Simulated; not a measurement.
# Bi2Ca2S2, a composed functional: a self-consistent calculation at fixed positions

Program: an electronic-structure code (development build), plane waves with its own PAW datasets. The cell is a known structure type with other elements put in, then strained and with its atoms displaced. It was generated, and needn't be a real material.

## Input

Lengths are in Å, energies in eV and positions fractional. Keys for the starting density, mixing and convergence are left out.

```yaml
crystal:
  lattice:
    - [4.758406, -0.042889, 0.094375]
    - [-0.042889, 4.694936, 0.006337]
    - [0.151912, 0.010201, 7.44275]
  atoms:
    - { symbol: Bi, position: [0.0228, 0.487586, 0.655049] }
    - { symbol: Bi, position: [0.515911, 0.024138, 0.346294] }
    - { symbol: Ca, position: [0.931821, 0.967419, 0.008458] }
    - { symbol: Ca, position: [0.531296, 0.519837, 0.997318] }
    - { symbol: S, position: [0.931451, 0.573421, 0.21089] }
    - { symbol: S, position: [0.487055, 0.032051, 0.811169] }
kpoints:
  mp_grid: { grid: [2, 2, 2], shift: [0, 0, 0] }
magnetization:
  spin_polarized: false
scf:
  occupations: { method: fermi_dirac }
hamiltonian:
  pseudopotentials: { kind: paw }
  xc:
    exchange: pbe
    correlation: pbe
    exx: [{ coeff: 0.279, omega: 0.924 }, { coeff: 0.134 }]
basis:
  ecutwfc: 420
```

## Result

The hybrid ran on the mesh above. Its free energy and density were then corrected to a 4×4×3 mesh, by adding the change that a PBE run showed between the two meshes.

- Free energy: -30240.0055 eV per cell, -5040.0009 eV per atom (its zero depends on the PAW datasets)
- Valence electrons: 62
- k-points at the start of the run: 8
- Spin: not polarised

Electrons near each atom are the smooth valence density's integral over a sphere (radii in Å: Bi 1.40, Ca 1.40, S 1.32). The spheres may overlap, only waves up to 11 Å⁻¹ are summed, and the values aren't ionic charges.

| Atom | Electrons |
|---|---|
| Bi 1 | 12.65 |
| Bi 2 | 12.66 |
| Ca 3 | 8.71 |
| Ca 4 | 8.62 |
| S 5 | 5.37 |
| S 6 | 5.31 |

Long-wave Fourier components of the smooth valence density, as its integral over the cell times exp(-iG·r), in electrons:

| h k l | d, Å | Re | Im |
|---|---|---|---|
| 0 0 1 | 7.438 | 5.85 | -0.45 |
| 1 0 0 | 4.755 | -1.00 | 5.65 |
| 0 1 0 | 4.694 | 0.23 | 1.01 |
| 1 0 1 | 4.082 | 3.04 | 14.0 |
| 0 1 1 | 3.976 | 2.31 | -6.38 |
| 0 1 -1 | 3.964 | -1.36 | 13.8 |
| 1 0 -1 | 3.935 | -4.94 | -4.23 |
| 0 0 2 | 3.719 | 0.62 | 0.37 |
| 1 -1 0 | 3.372 | -10.5 | -1.05 |
| 1 1 0 | 3.311 | -12.7 | 4.90 |
| 1 -1 1 | 3.102 | 15.7 | -1.74 |
| 1 1 1 | 3.059 | 18.2 | 0.02 |
| 1 -1 -1 | 3.041 | 21.7 | -0.09 |
| 1 1 -1 | 2.991 | 15.5 | 0.66 |

This state isn't known to be the ground state.
